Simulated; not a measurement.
# Ag2B2P8, r2SCAN: a self-consistent calculation at fixed positions

Program: an electronic-structure code (development build), plane waves with its own PAW datasets. The cell is a known structure type with other elements put in, then strained and with its atoms displaced. It was generated, and needn't be a real material.

## Input

Lengths are in Å, energies in eV and positions fractional. Keys for the starting density, mixing and convergence are left out.

```yaml
crystal:
  lattice:
    - [-3.48749, 3.50751, 3.120535]
    - [3.735312, -3.353378, 3.226854]
    - [3.764438, 3.630326, -2.945628]
  atoms:
    - { symbol: Ag, position: [0.884674, 0.128876, 0.75717] }
    - { symbol: Ag, position: [0.114867, 0.871791, 0.237539] }
    - { symbol: B, position: [0.639665, 0.384241, 0.259979] }
    - { symbol: B, position: [0.39134, 0.631502, 0.760435] }
    - { symbol: P, position: [0.272968, 0.192162, 0.070742] }
    - { symbol: P, position: [0.194948, 0.62466, 0.919225] }
    - { symbol: P, position: [0.634261, 0.212921, 0.41602] }
    - { symbol: P, position: [0.20234, 0.262788, 0.554894] }
    - { symbol: P, position: [0.749292, 0.80967, 0.933847] }
    - { symbol: P, position: [0.793289, 0.71503, 0.425609] }
    - { symbol: P, position: [0.379302, 0.811693, 0.571942] }
    - { symbol: P, position: [0.806121, 0.375043, 0.068201] }
kpoints:
  mp_grid: { grid: [4, 4, 4], shift: [0.5, 0.0, 0.5] }
magnetization:
  spin_polarized: false
scf:
  occupations: { method: fermi_dirac }
  lower_state_search: "off"
hamiltonian:
  pseudopotentials: { kind: paw }
  xc: r2scan
basis:
  ecutwfc: 500
```

## Result

- Free energy: -21576.5475 eV per cell, -1798.0456 eV per atom (its zero depends on the PAW datasets)
- Energy extrapolated to zero smearing: -21576.4602 eV per cell
- Valence electrons: 84
- k-points at the start of the run: 32
- Spin: not polarised

Electrons near each atom are the smooth valence density's integral over a sphere (radii in Å: Ag 1.40, B 1.15, P 1.39). The spheres may overlap, only waves up to 11 Å⁻¹ are summed, and the values aren't ionic charges.

| Atom | Electrons |
|---|---|
| Ag 1 | 18.80 |
| Ag 2 | 18.94 |
| B 3 | 4.70 |
| B 4 | 4.21 |
| P 5 | 5.02 |
| P 6 | 4.95 |
| P 7 | 5.25 |
| P 8 | 4.67 |
| P 9 | 5.15 |
| P 10 | 4.91 |
| P 11 | 4.93 |
| P 12 | 4.93 |

Long-wave Fourier components of the smooth valence density, as its integral over the cell times exp(-iG·r), in electrons:

| h k l | d, Å | Re | Im |
|---|---|---|---|
| 0 0 1 | 5.351 | 2.03 | -0.44 |
| 0 1 0 | 5.014 | 17.6 | -0.15 |
| 1 -1 0 | 4.974 | 1.42 | -0.93 |
| 1 0 0 | 4.838 | 19.7 | 0.62 |
| 1 0 -1 | 4.662 | 18.2 | -0.29 |
| 0 1 -1 | 4.628 | -16.1 | 0.40 |
| 1 -1 -1 | 3.734 | 36.1 | -0.04 |
| 1 -1 1 | 3.559 | -35.0 | -0.37 |
| 1 1 -1 | 3.164 | -0.31 | 0.68 |
| 0 1 1 | 3.120 | 12.9 | 0.87 |
| 1 0 1 | 3.025 | -8.64 | -0.37 |
| 1 -2 0 | 2.915 | -10.8 | 0.05 |
| 1 0 -2 | 2.897 | -10.0 | 0.23 |
| 0 1 -2 | 2.846 | -13.3 | 1.14 |

This state isn't known to be the ground state.
